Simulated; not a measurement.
# Rb2F6V2, r2SCAN: a self-consistent calculation at fixed positions

Program: an electronic-structure code (development build), plane waves with its own PAW datasets. The cell matches entry 4344528 of the Crystallography Open Database, at 1.001 times its volume per atom.

## Input

Lengths are in Å, energies in eV and positions fractional. Keys for the starting density, mixing and convergence are left out.

```yaml
crystal:
  lattice:
    - [4.18391528, 0.0, 0.0]
    - [0.0, 8.36783056, 0.0]
    - [0.0, 0.0, 4.18391528]
  atoms:
    - { symbol: Rb, position: [0.0, 0.0, 0.0] }
    - { symbol: Rb, position: [0.0, 0.5, 0.0] }
    - { symbol: F, position: [0.5, 0.25, 0.0] }
    - { symbol: F, position: [0.5, 0.75, 0.0] }
    - { symbol: F, position: [0.0, 0.25, 0.5] }
    - { symbol: F, position: [0.0, 0.75, 0.5] }
    - { symbol: F, position: [0.5, 0.0, 0.5] }
    - { symbol: F, position: [0.5, 0.5, 0.5] }
    - { symbol: V, position: [0.5, 0.25, 0.5], spin: 2.0 }
    - { symbol: V, position: [0.5, 0.75, 0.5], spin: -2.0 }
kpoints:
  mp_grid: { grid: [4, 2, 4], shift: [0.0, 0.5, 0.0] }
magnetization:
  spin_polarized: true
scf:
  occupations: { method: gaussian, width: 0.042 }
hamiltonian:
  pseudopotentials: { kind: paw }
  xc: r2scan
basis:
  ecutwfc: 500
```

## Result

- Free energy: -17262.1722 eV per cell, -1726.2172 eV per atom (its zero depends on the PAW datasets)
- Energy extrapolated to zero smearing: -17262.1722 eV per cell
- Valence electrons: 86
- k-points at the start of the run: 6
- Spin: collinear
- Total spin moment of the cell: about 0.0 μB

Electrons near each atom are the smooth valence density's integral over a sphere (radii in Å: Rb 1.40, F 0.96, V 1.40). The spheres may overlap, only waves up to 11 Å⁻¹ are summed, and the values aren't ionic charges. The spin moments are the program's own, from other spheres that don't overlap.

| Atom | Electrons | Spin moment, μB |
|---|---|---|
| Rb 1 | 7.49 | 0.00 |
| Rb 2 | 7.49 | 0.00 |
| F 3 | 6.76 | 0.03 |
| F 4 | 6.76 | -0.03 |
| F 5 | 6.76 | 0.03 |
| F 6 | 6.76 | -0.03 |
| F 7 | 6.76 | 0.00 |
| F 8 | 6.76 | 0.00 |
| V 9 | 12.22 | 2.27 |
| V 10 | 12.22 | -2.27 |

Long-wave Fourier components of the smooth valence density, as its integral over the cell times exp(-iG·r), in electrons:

| h k l | d, Å | Re | Im |
|---|---|---|---|
| 0 0 1 | 4.184 | -20.9 | 0.00 |
| 0 2 0 | 4.184 | -20.9 | 0.00 |
| 1 0 0 | 4.184 | -20.9 | 0.00 |
| 0 2 1 | 2.958 | 13.8 | 0.00 |
| 0 2 -1 | 2.958 | 13.8 | 0.00 |
| 1 0 1 | 2.958 | 13.8 | 0.00 |
| 1 0 -1 | 2.958 | 13.8 | 0.00 |
| 1 2 0 | 2.958 | 13.8 | 0.00 |
| 1 -2 0 | 2.958 | 13.8 | 0.00 |
| 1 2 1 | 2.416 | 20.4 | 0.00 |
| 1 2 -1 | 2.416 | 20.4 | 0.00 |
| 1 -2 1 | 2.416 | 20.4 | 0.00 |
| 1 -2 -1 | 2.416 | 20.4 | 0.00 |
| 0 0 2 | 2.092 | 41.7 | 0.00 |

This state isn't known to be the ground state.
